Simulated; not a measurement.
# BN6C6H3, r2SCAN: a self-consistent calculation at fixed positions

Program: an electronic-structure code (development build), plane waves with its own PAW datasets. The cell is a known structure type with other elements put in, then strained and with its atoms displaced. It was generated, and needn't be a real material.

## Input

Lengths are in Å, energies in eV and positions fractional. Keys for the starting density, mixing and convergence are left out.

```yaml
crystal:
  lattice:
    - [6.325183, 0.083465, -0.032596]
    - [-3.090309, 5.417712, -0.032226]
    - [-0.029073, -0.049975, 5.346601]
  atoms:
    - { symbol: B, position: [0.013125, 0.017926, 0.002008] }
    - { symbol: "N", position: [0.385049, 0.003354, 0.326393] }
    - { symbol: "N", position: [0.999482, 0.382949, 0.313329] }
    - { symbol: "N", position: [0.630323, 0.62477, 0.329068] }
    - { symbol: "N", position: [0.004705, 0.622264, 0.678126] }
    - { symbol: "N", position: [0.626056, 0.007732, 0.676217] }
    - { symbol: "N", position: [0.371929, 0.377702, 0.672334] }
    - { symbol: C, position: [0.245371, 0.002984, 0.185487] }
    - { symbol: C, position: [0.010843, 0.245042, 0.189447] }
    - { symbol: C, position: [0.774759, 0.768708, 0.192319] }
    - { symbol: C, position: [0.989766, 0.751691, 0.808954] }
    - { symbol: C, position: [0.76069, 0.991036, 0.802274] }
    - { symbol: C, position: [0.227435, 0.225024, 0.802616] }
    - { symbol: H, position: [0.487622, 0.008082, 0.507909] }
    - { symbol: H, position: [0.997751, 0.50838, 0.509728] }
    - { symbol: H, position: [0.494646, 0.493824, 0.500838] }
kpoints:
  mp_grid: { grid: [3, 4, 4], shift: [0.5, 0.0, 0.5] }
magnetization:
  spin_polarized: false
scf:
  occupations: { method: fermi_dirac }
  lower_state_search: "off"
hamiltonian:
  pseudopotentials: { kind: paw }
  xc: r2scan
basis:
  ecutwfc: 500
```

## Result

- Free energy: -4013.2784 eV per cell, -250.8299 eV per atom (its zero depends on the PAW datasets)
- Energy extrapolated to zero smearing: -4013.2784 eV per cell
- Valence electrons: 60
- k-points at the start of the run: 24
- Spin: not polarised

Electrons near each atom are the smooth valence density's integral over a sphere (radii in Å: B 1.15, N 1.02, C 1.06, H 0.66). The spheres may overlap, only waves up to 11 Å⁻¹ are summed, and the values aren't ionic charges.

| Atom | Electrons |
|---|---|
| B 1 | 3.21 |
| N 2 | 5.49 |
| N 3 | 5.53 |
| N 4 | 5.35 |
| N 5 | 5.64 |
| N 6 | 5.52 |
| N 7 | 5.37 |
| C 8 | 4.64 |
| C 9 | 4.87 |
| C 10 | 4.49 |
| C 11 | 4.85 |
| C 12 | 4.76 |
| C 13 | 4.53 |
| H 14 | 0.86 |
| H 15 | 0.85 |
| H 16 | 0.78 |

Long-wave Fourier components of the smooth valence density, as its integral over the cell times exp(-iG·r), in electrons:

| h k l | d, Å | Re | Im |
|---|---|---|---|
| 1 0 0 | 5.535 | 5.74 | -0.05 |
| 0 1 0 | 5.457 | 5.17 | -0.24 |
| 1 -1 0 | 5.410 | 4.94 | -0.27 |
| 0 0 1 | 5.346 | -4.86 | 0.12 |
| 1 0 -1 | 3.880 | 6.80 | -0.32 |
| 0 1 -1 | 3.854 | 6.31 | -0.44 |
| 1 0 1 | 3.811 | 6.63 | -0.17 |
| 1 -1 1 | 3.803 | 5.68 | 0.24 |
| 1 -1 -1 | 3.802 | 6.12 | -0.01 |
| 0 1 1 | 3.785 | 5.87 | 0.12 |
| 1 1 0 | 3.190 | -14.1 | 0.27 |
| 2 -1 0 | 3.162 | -11.7 | 0.26 |
| 1 -2 0 | 3.118 | -12.3 | 0.02 |
| 2 0 0 | 2.767 | 5.07 | -0.07 |

This state isn't known to be the ground state.
